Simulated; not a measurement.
# O6CsClAs4, PBE: a self-consistent calculation at fixed positions

Program: an electronic-structure code (development build), plane waves with its own PAW datasets. The cell is a known structure type with other elements put in, then strained and with its atoms displaced. It was generated, and needn't be a real material.

## Input

Lengths are in Å, energies in eV and positions fractional. Keys for the starting density, mixing and convergence are left out.

```yaml
crystal:
  lattice:
    - [5.383009, -0.013662, -0.034579]
    - [-2.703336, 4.606058, 0.048248]
    - [-0.058465, 0.060441, 9.056958]
  atoms:
    - { symbol: O, position: [0.487737, 0.032577, 0.298849] }
    - { symbol: O, position: [0.482602, 0.508119, 0.324361] }
    - { symbol: O, position: [0.033597, 0.508294, 0.330091] }
    - { symbol: O, position: [0.032212, 0.492582, 0.699754] }
    - { symbol: O, position: [0.466441, 0.477951, 0.670465] }
    - { symbol: O, position: [0.495812, 0.024201, 0.683829] }
    - { symbol: Cs, position: [0.990205, 0.982454, 0.496961] }
    - { symbol: Cl, position: [0.996916, 0.014692, 0.997434] }
    - { symbol: As, position: [0.337694, 0.685037, 0.220805] }
    - { symbol: As, position: [0.649713, 0.343012, 0.210104] }
    - { symbol: As, position: [0.302011, 0.659229, 0.790939] }
    - { symbol: As, position: [0.673833, 0.340169, 0.786256] }
kpoints:
  mp_grid: { grid: [4, 4, 2], shift: [0.5, 0.5, 0.5] }
magnetization:
  spin_polarized: false
scf:
  occupations: { method: fermi_dirac }
  lower_state_search: "off"
hamiltonian:
  pseudopotentials: { kind: paw }
  xc: pbe
basis:
  ecutwfc: 420
```

## Result

- Free energy: -29577.2709 eV per cell, -2464.7726 eV per atom (its zero depends on the PAW datasets)
- Energy extrapolated to zero smearing: -29577.2709 eV per cell
- Valence electrons: 112
- k-points at the start of the run: 16
- Spin: not polarised

Electrons near each atom are the smooth valence density's integral over a sphere (radii in Å: O 0.95, Cs 1.40, Cl 1.28, As 1.40). The spheres may overlap, only waves up to 11 Å⁻¹ are summed, and the values aren't ionic charges.

| Atom | Electrons |
|---|---|
| O 1 | 5.97 |
| O 2 | 5.78 |
| O 3 | 5.73 |
| O 4 | 6.11 |
| O 5 | 5.64 |
| O 6 | 5.77 |
| Cs 7 | 6.72 |
| Cl 8 | 6.15 |
| As 9 | 15.52 |
| As 10 | 15.01 |
| As 11 | 15.71 |
| As 12 | 14.89 |

Long-wave Fourier components of the smooth valence density, as its integral over the cell times exp(-iG·r), in electrons:

| h k l | d, Å | Re | Im |
|---|---|---|---|
| 0 0 1 | 9.056 | -2.52 | -0.05 |
| 1 -1 0 | 4.656 | -24.3 | -1.07 |
| 1 0 0 | 4.636 | -23.0 | -5.33 |
| 0 1 0 | 4.599 | -24.7 | -1.16 |
| 0 0 2 | 4.528 | -53.1 | 1.76 |
| 1 -1 -1 | 4.171 | -1.89 | 1.77 |
| 1 0 -1 | 4.134 | -0.78 | -2.69 |
| 0 1 1 | 4.123 | 2.11 | -2.02 |
| 1 0 1 | 4.119 | -0.44 | 5.97 |
| 1 -1 1 | 4.111 | -3.47 | -3.04 |
| 0 1 -1 | 4.079 | -2.44 | 1.46 |
| 1 -1 -2 | 3.275 | 35.9 | 3.50 |
| 0 1 2 | 3.248 | 28.5 | -2.05 |
| 1 0 -2 | 3.246 | 29.4 | 0.47 |

This state isn't known to be the ground state.
